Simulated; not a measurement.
# Pr3Cu3Ga9, PBE: a self-consistent calculation at fixed positions

Program: an electronic-structure code (development build), plane waves with its own PAW datasets. The cell is a slab in vacuum. It was generated, and needn't be a real material.

## Input

Lengths are in Å, energies in eV and positions fractional. Keys for the starting density, mixing and convergence are left out.

```yaml
crystal:
  lattice:
    - [4.106896, 0.0, 0.0]
    - [-2.194057, -5.613951, 0.0]
    - [0.0, 0.0, 27.73510024]
  atoms:
    - { symbol: Pr, position: [0.244796, 0.426562, 0.35622096], spin: 2.0 }
    - { symbol: Pr, position: [0.442056, 0.739774, 0.50054484], spin: -2.0 }
    - { symbol: Pr, position: [0.65915, 0.068109, 0.64159725], spin: 2.0 }
    - { symbol: Cu, position: [0.575851, 0.072148, 0.30647086], spin: 1.0 }
    - { symbol: Cu, position: [0.742408, 0.37541, 0.45231326], spin: 1.0 }
    - { symbol: Cu, position: [0.963925, 0.689862, 0.58714701], spin: -1.0 }
    - { symbol: Ga, position: [0.558921, 0.019548, 0.39727081] }
    - { symbol: Ga, position: [0.748763, 0.322132, 0.53164304] }
    - { symbol: Ga, position: [0.944313, 0.638178, 0.67539921] }
    - { symbol: Ga, position: [0.933263, 0.868602, 0.32436962] }
    - { symbol: Ga, position: [0.148166, 0.160886, 0.46375729] }
    - { symbol: Ga, position: [0.343465, 0.483391, 0.60971977] }
    - { symbol: Ga, position: [0.922039, 0.748993, 0.41620697] }
    - { symbol: Ga, position: [0.144899, 0.070386, 0.56000235] }
    - { symbol: Ga, position: [0.360345, 0.389378, 0.69352914] }
kpoints:
  mp_grid: { grid: [5, 3, 1], shift: [0.5, 0.5, 0.0] }
magnetization:
  spin_polarized: true
scf:
  occupations: { method: fermi_dirac }
hamiltonian:
  pseudopotentials: { kind: paw }
  xc: pbe
efield:
  axis: 3
  dipole_correction: true
basis:
  ecutwfc: 420
```

## Result

- Free energy: -74729.8718 eV per cell, -4981.9915 eV per atom (its zero depends on the PAW datasets)
- Energy extrapolated to zero smearing: -74729.5466 eV per cell
- Valence electrons: 213
- k-points at the start of the run: 8
- Spin: collinear

Electrons near each atom are the smooth valence density's integral over a sphere (radii in Å: Pr 1.40, Cu 1.40, Ga 1.40). The spheres may overlap, only waves up to 11 Å⁻¹ are summed, and the values aren't ionic charges. The spin moments are the program's own, from other spheres that don't overlap.

| Atom | Electrons | Spin moment, μB |
|---|---|---|
| Pr 1 | 10.42 | 2.25 |
| Pr 2 | 10.48 | -2.10 |
| Pr 3 | 10.46 | 2.13 |
| Cu 4 | 18.47 | 0.01 |
| Cu 5 | 18.98 | 0.00 |
| Cu 6 | 18.84 | 0.00 |
| Ga 7 | 12.15 | 0.00 |
| Ga 8 | 12.28 | 0.00 |
| Ga 9 | 12.08 | 0.00 |
| Ga 10 | 12.07 | 0.00 |
| Ga 11 | 12.19 | 0.00 |
| Ga 12 | 12.25 | 0.00 |
| Ga 13 | 12.30 | 0.00 |
| Ga 14 | 12.30 | 0.00 |
| Ga 15 | 12.09 | 0.00 |

Long-wave Fourier components of the smooth valence density, as its integral over the cell times exp(-iG·r), in electrons:

| h k l | d, Å | Re | Im |
|---|---|---|---|
| 0 0 1 | 27.735 | -155 | -3.08 |
| 0 0 2 | 13.868 | 36.7 | 0.38 |
| 0 0 3 | 9.245 | 35.8 | 4.74 |
| 0 0 4 | 6.934 | -26.1 | -3.35 |
| 0 1 0 | 5.614 | -0.67 | -8.52 |
| 0 0 5 | 5.547 | -10.3 | -7.03 |
| 0 1 1 | 5.502 | -1.24 | -27.9 |
| 0 1 -1 | 5.502 | 9.86 | 42.1 |
| 0 1 2 | 5.204 | -0.48 | 22.4 |
| 0 1 -2 | 5.204 | -18.9 | -36.0 |
| 0 1 3 | 4.798 | -2.47 | 19.9 |
| 0 1 -3 | 4.798 | 18.0 | 5.68 |
| 0 0 6 | 4.622 | 8.76 | 17.9 |
| 0 1 4 | 4.363 | 10.5 | -49.4 |

This state isn't known to be the ground state. An open f shell has many self-consistent states, and a run often ends in a higher one.
